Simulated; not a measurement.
# Ge6V2, PBE: a self-consistent calculation at fixed positions

Program: an electronic-structure code (development build), plane waves with its own PAW datasets. The cell is strained, with displaced atoms. It was generated, and needn't be a real material.

## Input

Lengths are in Å, energies in eV and positions fractional. Keys for the starting density, mixing and convergence are left out.

```yaml
crystal:
  lattice:
    - [4.826264, -0.044779, 0.057011]
    - [-0.044779, 4.673008, 0.049376]
    - [0.057011, 0.049376, 4.717781]
  atoms:
    - { symbol: Ge, position: [0.260892, 0.019075, 0.497713] }
    - { symbol: Ge, position: [0.487085, 0.745541, 0.010006] }
    - { symbol: Ge, position: [0.754662, 0.999516, 0.507352] }
    - { symbol: Ge, position: [0.497087, 0.21549, 0.989382] }
    - { symbol: Ge, position: [0.002904, 0.506715, 0.727836] }
    - { symbol: Ge, position: [0.985587, 0.503672, 0.261212] }
    - { symbol: V, position: [0.993865, 0.015589, 0.992814] }
    - { symbol: V, position: [0.48693, 0.502375, 0.509979] }
kpoints:
  mp_grid: { grid: [4, 4, 4], shift: [0.0, 0.0, 0.0] }
magnetization:
  spin_polarized: false
scf:
  occupations: { method: fermi_dirac }
  lower_state_search: "off"
hamiltonian:
  pseudopotentials: { kind: paw }
  xc: pbe
basis:
  ecutwfc: 420
```

## Result

- Free energy: -31590.3854 eV per cell, -3948.7982 eV per atom (its zero depends on the PAW datasets)
- Energy extrapolated to zero smearing: -31590.2484 eV per cell
- Valence electrons: 110
- k-points at the start of the run: 36
- Spin: not polarised

Electrons near each atom are the smooth valence density's integral over a sphere (radii in Å: Ge 1.40, V 1.40). The spheres may overlap, only waves up to 11 Å⁻¹ are summed, and the values aren't ionic charges.

| Atom | Electrons |
|---|---|
| Ge 1 | 13.42 |
| Ge 2 | 13.45 |
| Ge 3 | 13.39 |
| Ge 4 | 13.55 |
| Ge 5 | 13.50 |
| Ge 6 | 13.44 |
| V 7 | 12.68 |
| V 8 | 12.71 |

Long-wave Fourier components of the smooth valence density, as its integral over the cell times exp(-iG·r), in electrons:

| h k l | d, Å | Re | Im |
|---|---|---|---|
| 1 0 0 | 4.824 | -0.44 | -0.78 |
| 0 0 1 | 4.716 | -2.48 | 1.50 |
| 0 1 0 | 4.672 | 2.06 | -1.22 |
| 1 0 1 | 3.414 | -3.63 | -0.17 |
| 1 -1 0 | 3.389 | -4.17 | 0.94 |
| 0 1 1 | 3.355 | 2.83 | 0.73 |
| 1 0 -1 | 3.332 | -4.60 | 0.25 |
| 1 1 0 | 3.324 | -5.32 | -0.05 |
| 0 1 -1 | 3.284 | 0.50 | -0.09 |
| 1 1 1 | 2.759 | -0.64 | -0.65 |
| 1 -1 1 | 2.754 | -1.48 | 1.37 |
| 1 -1 -1 | 2.750 | -0.89 | -0.19 |
| 1 1 -1 | 2.677 | 5.10 | -2.11 |
| 2 0 0 | 2.412 | 30.6 | 6.23 |

This state isn't known to be the ground state.
